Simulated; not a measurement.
# Sb4I4Se4, r2SCAN: a self-consistent calculation at fixed positions

Program: an electronic-structure code (development build), plane waves with its own PAW datasets. The cell is a crystal's, with a point defect. It was generated, and needn't be a real material.

## Input

Lengths are in Å, energies in eV and positions fractional. Keys for the starting density, mixing and convergence are left out.

```yaml
crystal:
  lattice:
    - [8.768581, 0.000276, -0.180638]
    - [0.000131, 4.200494, -0.027328]
    - [-0.216234, -0.068947, 10.725656]
  atoms:
    - { symbol: Sb, position: [0.110484, 0.194044, 0.120483] }
    - { symbol: Sb, position: [0.361115, 0.73586, 0.62824] }
    - { symbol: Sb, position: [0.60835, 0.225163, 0.370861] }
    - { symbol: Sb, position: [0.888896, 0.68119, 0.865659] }
    - { symbol: I, position: [0.806821, 0.309095, 0.03147] }
    - { symbol: Se, position: [0.665247, 0.725989, 0.56586] }
    - { symbol: Se, position: [0.336128, 0.320941, 0.457544] }
    - { symbol: Se, position: [0.144589, 0.71026, 0.971717] }
    - { symbol: I, position: [0.509803, 0.280131, 0.807947] }
    - { symbol: Se, position: [0.974185, 0.762307, 0.325525] }
    - { symbol: I, position: [0.001723, 0.277295, 0.673176] }
    - { symbol: I, position: [0.483311, 0.809546, 0.174332] }
kpoints:
  mp_grid: { grid: [2, 4, 2], shift: [0.0, 0.0, 0.5] }
magnetization:
  spin_polarized: false
scf:
  occupations: { method: gaussian, width: 0.0394 }
  lower_state_search: "off"
hamiltonian:
  pseudopotentials: { kind: paw }
  xc: r2scan
basis:
  ecutwfc: 500
```

## Result

- Free energy: -78020.9817 eV per cell, -6501.7485 eV per atom (its zero depends on the PAW datasets)
- Energy extrapolated to zero smearing: -78020.9817 eV per cell
- Valence electrons: 192
- k-points at the start of the run: 8
- Spin: not polarised

Electrons near each atom are the smooth valence density's integral over a sphere (radii in Å: Sb 1.40, I 1.40, Se 1.40). The spheres may overlap, only waves up to 11 Å⁻¹ are summed, and the values aren't ionic charges.

| Atom | Electrons |
|---|---|
| Sb 1 | 12.90 |
| Sb 2 | 12.91 |
| Sb 3 | 12.82 |
| Sb 4 | 13.16 |
| I 5 | 15.20 |
| Se 6 | 14.85 |
| Se 7 | 15.04 |
| Se 8 | 15.18 |
| I 9 | 15.09 |
| Se 10 | 14.72 |
| I 11 | 15.05 |
| I 12 | 15.08 |

Long-wave Fourier components of the smooth valence density, as the integral over the cell of the density times exp(-iG·r), in electrons:

| h k l | d, Å | Re | Im |
|---|---|---|---|
| 0 0 1 | 10.718 | 0.62 | 3.74 |
| 1 0 0 | 8.763 | 0.26 | 2.63 |
| 1 0 -1 | 6.924 | 31.5 | 1.28 |
| 1 0 1 | 6.653 | 26.4 | 3.26 |
| 0 0 2 | 5.359 | 10.4 | -5.96 |
| 1 0 -2 | 4.657 | 15.3 | -5.62 |
| 1 0 2 | 4.491 | -7.34 | 0.03 |
| 2 0 0 | 4.382 | 30.1 | 0.96 |
| 0 1 0 | 4.200 | -14.2 | 1.44 |
| 2 0 -1 | 4.115 | 12.0 | -5.05 |
| 2 0 1 | 3.999 | -11.2 | -8.17 |
| 0 1 -1 | 3.928 | -1.36 | 15.8 |
| 0 1 1 | 3.894 | 2.40 | -15.0 |
| 1 -1 0 | 3.788 | -5.71 | -7.59 |

This state isn't known to be the ground state.
